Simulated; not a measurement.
# KCl, r2SCAN: a self-consistent calculation at fixed positions

Program: an electronic-structure code (development build), plane waves with its own PAW datasets. The cell is a known structure type with other elements put in, at an estimated volume. It was generated, and needn't be a real material.

## Input

Lengths are in Å, energies in eV and positions fractional. Keys for the starting density, mixing and convergence are left out.

```yaml
crystal:
  lattice:
    - [0.0, 3.283394, 3.283394]
    - [3.283394, 0.0, 3.283394]
    - [3.283394, 3.283394, 0.0]
  atoms:
    - { symbol: K, position: [0.0, 0.0, 0.0] }
    - { symbol: Cl, position: [0.5, 0.5, 0.5] }
kpoints:
  mp_grid: { grid: [5, 5, 5], shift: [0.0, 0.0, 0.0] }
magnetization:
  spin_polarized: false
scf:
  occupations: { method: methfessel_paxton, width: 0.0105 }
  lower_state_search: "off"
hamiltonian:
  pseudopotentials: { kind: paw }
  xc: r2scan
basis:
  ecutwfc: 500
```

## Result

- Free energy: -2630.4195 eV per cell, -1315.2097 eV per atom (its zero depends on the PAW datasets)
- Energy extrapolated to zero smearing: -2630.4195 eV per cell
- Valence electrons: 16
- k-points at the start of the run: 10
- Spin: not polarised

Electrons near each atom are the smooth valence density's integral over a sphere (radii in Å: K 1.40, Cl 1.28). The spheres may overlap, only waves up to 11 Å⁻¹ are summed, and the values aren't ionic charges.

| Atom | Electrons |
|---|---|
| K 1 | 7.80 |
| Cl 2 | 6.21 |

Long-wave Fourier components of the smooth valence density, as its integral over the cell times exp(-iG·r), in electrons:

| h k l | d, Å | Re | Im |
|---|---|---|---|
| 0 0 1 | 3.791 | 1.33 | 0.00 |
| 0 1 0 | 3.791 | 1.33 | 0.00 |
| 1 0 0 | 3.791 | 1.33 | 0.00 |
| 1 1 1 | 3.791 | 1.33 | 0.00 |
| 0 1 1 | 3.283 | 9.48 | 0.00 |
| 1 0 1 | 3.283 | 9.48 | 0.00 |
| 1 1 0 | 3.283 | 9.48 | 0.00 |
| 0 1 -1 | 2.322 | 5.90 | 0.00 |
| 1 0 -1 | 2.322 | 5.90 | 0.00 |
| 1 1 2 | 2.322 | 5.90 | 0.00 |
| 1 -1 0 | 2.322 | 5.90 | 0.00 |
| 1 2 1 | 2.322 | 5.90 | 0.00 |
| 2 1 1 | 2.322 | 5.90 | 0.00 |
| 0 1 2 | 1.980 | 1.62 | 0.00 |

This state isn't known to be the ground state.
